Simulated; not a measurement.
# Lu2YI6Re, r2SCAN: a self-consistent calculation at fixed positions

Program: an electronic-structure code (development build), plane waves with its own PAW datasets. The cell is a known structure type with other elements put in, at an estimated volume. It was generated, and needn't be a real material.

## Input

Lengths are in Å, energies in eV and positions fractional. Keys for the starting density, mixing and convergence are left out.

```yaml
crystal:
  lattice:
    - [0.0, 5.2634149, 5.2634149]
    - [5.2634149, 0.0, 5.2634149]
    - [5.2634149, 5.2634149, 0.0]
  atoms:
    - { symbol: Lu, position: [0.25, 0.25, 0.25] }
    - { symbol: Lu, position: [0.75, 0.75, 0.75] }
    - { symbol: "Y", position: [0.5, 0.5, 0.5] }
    - { symbol: I, position: [0.75, 0.25, 0.25] }
    - { symbol: I, position: [0.25, 0.75, 0.25] }
    - { symbol: I, position: [0.25, 0.75, 0.75] }
    - { symbol: I, position: [0.75, 0.25, 0.75] }
    - { symbol: I, position: [0.25, 0.25, 0.75] }
    - { symbol: I, position: [0.75, 0.75, 0.25] }
    - { symbol: Re, position: [0.0, 0.0, 0.0] }
kpoints:
  mp_grid: { grid: [3, 3, 3], shift: [0.0, 0.0, 0.0] }
magnetization:
  spin_polarized: false
scf:
  occupations: { method: fermi_dirac, width: 0.0112 }
  lower_state_search: "off"
hamiltonian:
  pseudopotentials: { kind: paw }
  xc: r2scan
basis:
  ecutwfc: 500
```

## Result

- Free energy: -89392.2926 eV per cell, -8939.2293 eV per atom (its zero depends on the PAW datasets)
- Energy extrapolated to zero smearing: -89392.2903 eV per cell
- Valence electrons: 178
- k-points at the start of the run: 4
- Spin: not polarised

Electrons near each atom are the smooth valence density's integral over a sphere (radii in Å: Lu 1.40, Y 1.40, I 1.40, Re 1.40). The spheres may overlap, only waves up to 11 Å⁻¹ are summed, and the values aren't ionic charges.

| Atom | Electrons |
|---|---|
| Lu 1 | 22.51 |
| Lu 2 | 22.51 |
| Y 3 | 9.52 |
| I 4 | 15.29 |
| I 5 | 15.29 |
| I 6 | 15.29 |
| I 7 | 15.29 |
| I 8 | 15.29 |
| I 9 | 15.29 |
| Re 10 | 13.93 |

Long-wave Fourier components of the smooth valence density, as its integral over the cell times exp(-iG·r), in electrons:

| h k l | d, Å | Re | Im |
|---|---|---|---|
| 0 0 1 | 6.078 | 4.00 | 0.00 |
| 0 1 0 | 6.078 | 4.00 | 0.00 |
| 1 0 0 | 6.078 | 4.00 | 0.00 |
| 1 1 1 | 6.078 | 4.00 | 0.00 |
| 0 1 1 | 5.263 | 5.78 | 0.00 |
| 1 0 1 | 5.263 | 5.78 | 0.00 |
| 1 1 0 | 5.263 | 5.78 | 0.00 |
| 1 -1 0 | 3.722 | 30.8 | 0.00 |
| 1 2 1 | 3.722 | 30.8 | 0.00 |
| 2 1 1 | 3.722 | 30.8 | 0.00 |
| 0 1 -1 | 3.722 | 30.8 | 0.00 |
| 1 0 -1 | 3.722 | 30.8 | 0.00 |
| 1 1 2 | 3.722 | 30.8 | 0.00 |
| 0 2 1 | 3.174 | 3.26 | 0.00 |

This state isn't known to be the ground state.
